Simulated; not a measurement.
# Al8O8Cl8, PBEsol: a self-consistent calculation at fixed positions

Program: an electronic-structure code (development build), plane waves with its own PAW datasets. The cell is a slab in vacuum. It was generated, and needn't be a real material.

## Input

Lengths are in Å, energies in eV and positions fractional. Keys for the starting density, mixing and convergence are left out.

```yaml
crystal:
  lattice:
    - [3.586385, 0.0, 0.0]
    - [-0.087792, 3.632313, 0.0]
    - [0.0, 0.0, 38.262846]
  atoms:
    - { symbol: Al, position: [0.97732, 0.482506, 0.114558] }
    - { symbol: Al, position: [0.005334, 0.526461, 0.318157] }
    - { symbol: Al, position: [0.017593, 0.55354, 0.513592] }
    - { symbol: Al, position: [0.086505, 0.518993, 0.712049] }
    - { symbol: Al, position: [0.48323, 0.06822, 0.086782] }
    - { symbol: Al, position: [0.545146, 0.010429, 0.286651] }
    - { symbol: Al, position: [0.525822, 0.004423, 0.485996] }
    - { symbol: Al, position: [0.502638, 0.034362, 0.68155] }
    - { symbol: O, position: [0.046741, 0.066835, 0.094449] }
    - { symbol: O, position: [0.95351, 0.095864, 0.286805] }
    - { symbol: O, position: [0.048307, 0.037867, 0.488488] }
    - { symbol: O, position: [0.030521, 0.101838, 0.685226] }
    - { symbol: O, position: [0.568937, 0.485383, 0.11304] }
    - { symbol: O, position: [0.519147, 0.506579, 0.318714] }
    - { symbol: O, position: [0.550536, 0.652959, 0.505568] }
    - { symbol: O, position: [0.498817, 0.619282, 0.706763] }
    - { symbol: Cl, position: [0.960713, 0.975189, 0.167708] }
    - { symbol: Cl, position: [0.956159, 0.024993, 0.365041] }
    - { symbol: Cl, position: [0.991164, 0.994109, 0.557546] }
    - { symbol: Cl, position: [0.060532, 0.039229, 0.750477] }
    - { symbol: Cl, position: [0.54526, 0.492094, 0.042742] }
    - { symbol: Cl, position: [0.542025, 0.477014, 0.242182] }
    - { symbol: Cl, position: [0.474075, 0.565319, 0.43085] }
    - { symbol: Cl, position: [0.449661, 0.615343, 0.634063] }
kpoints:
  mp_grid: { grid: [5, 5, 1], shift: [0.0, 0.0, 0.0] }
magnetization:
  spin_polarized: false
scf:
  occupations: { method: fermi_dirac }
  lower_state_search: "off"
hamiltonian:
  pseudopotentials: { kind: paw }
  xc: pbesol
basis:
  ecutwfc: 420
```

## Result

- Free energy: -17189.0375 eV per cell, -716.2099 eV per atom (its zero depends on the PAW datasets)
- Energy extrapolated to zero smearing: -17189.0296 eV per cell
- Valence electrons: 128
- k-points at the start of the run: 13
- Spin: not polarised

Electrons near each atom are the smooth valence density's integral over a sphere (radii in Å: Al 1.40, O 0.95, Cl 1.28). The spheres may overlap, only waves up to 11 Å⁻¹ are summed, and the values aren't ionic charges.

| Atom | Electrons |
|---|---|
| Al 1 | 4.73 |
| Al 2 | 3.20 |
| Al 3 | 3.15 |
| Al 4 | 4.29 |
| Al 5 | 3.91 |
| Al 6 | 3.95 |
| Al 7 | 4.85 |
| Al 8 | 3.58 |
| O 9 | 5.98 |
| O 10 | 5.90 |
| O 11 | 5.87 |
| O 12 | 5.89 |
| O 13 | 5.98 |
| O 14 | 5.80 |
| O 15 | 6.04 |
| O 16 | 5.97 |
| Cl 17 | 6.12 |
| Cl 18 | 6.17 |
| Cl 19 | 6.23 |
| Cl 20 | 6.31 |
| Cl 21 | 6.24 |
| Cl 22 | 6.21 |
| Cl 23 | 6.10 |
| Cl 24 | 6.20 |

Long-wave Fourier components of the smooth valence density, as the integral over the cell of the density times exp(-iG·r), in electrons:

| h k l | d, Å | Re | Im |
|---|---|---|---|
| 0 0 1 | 38.263 | -26.9 | -19.4 |
| 0 0 2 | 19.131 | -8.37 | -25.9 |
| 0 0 3 | 12.754 | 8.09 | -21.4 |
| 0 0 4 | 9.566 | 9.40 | -5.67 |
| 0 0 5 | 7.653 | -40.8 | 0.09 |
| 0 0 6 | 6.377 | 4.42 | 0.18 |
| 0 0 7 | 5.466 | 0.21 | 4.28 |
| 0 0 8 | 4.783 | 2.38 | 2.18 |
| 0 0 9 | 4.251 | -3.71 | 1.00 |
| 0 0 10 | 3.826 | 7.97 | -1.63 |
| 0 1 0 | 3.632 | 2.36 | 0.96 |
| 0 1 1 | 3.616 | -11.1 | -3.74 |
| 0 1 -1 | 3.616 | 1.10 | -12.5 |
| 1 0 0 | 3.585 | -0.13 | 2.78 |

This state isn't known to be the ground state.
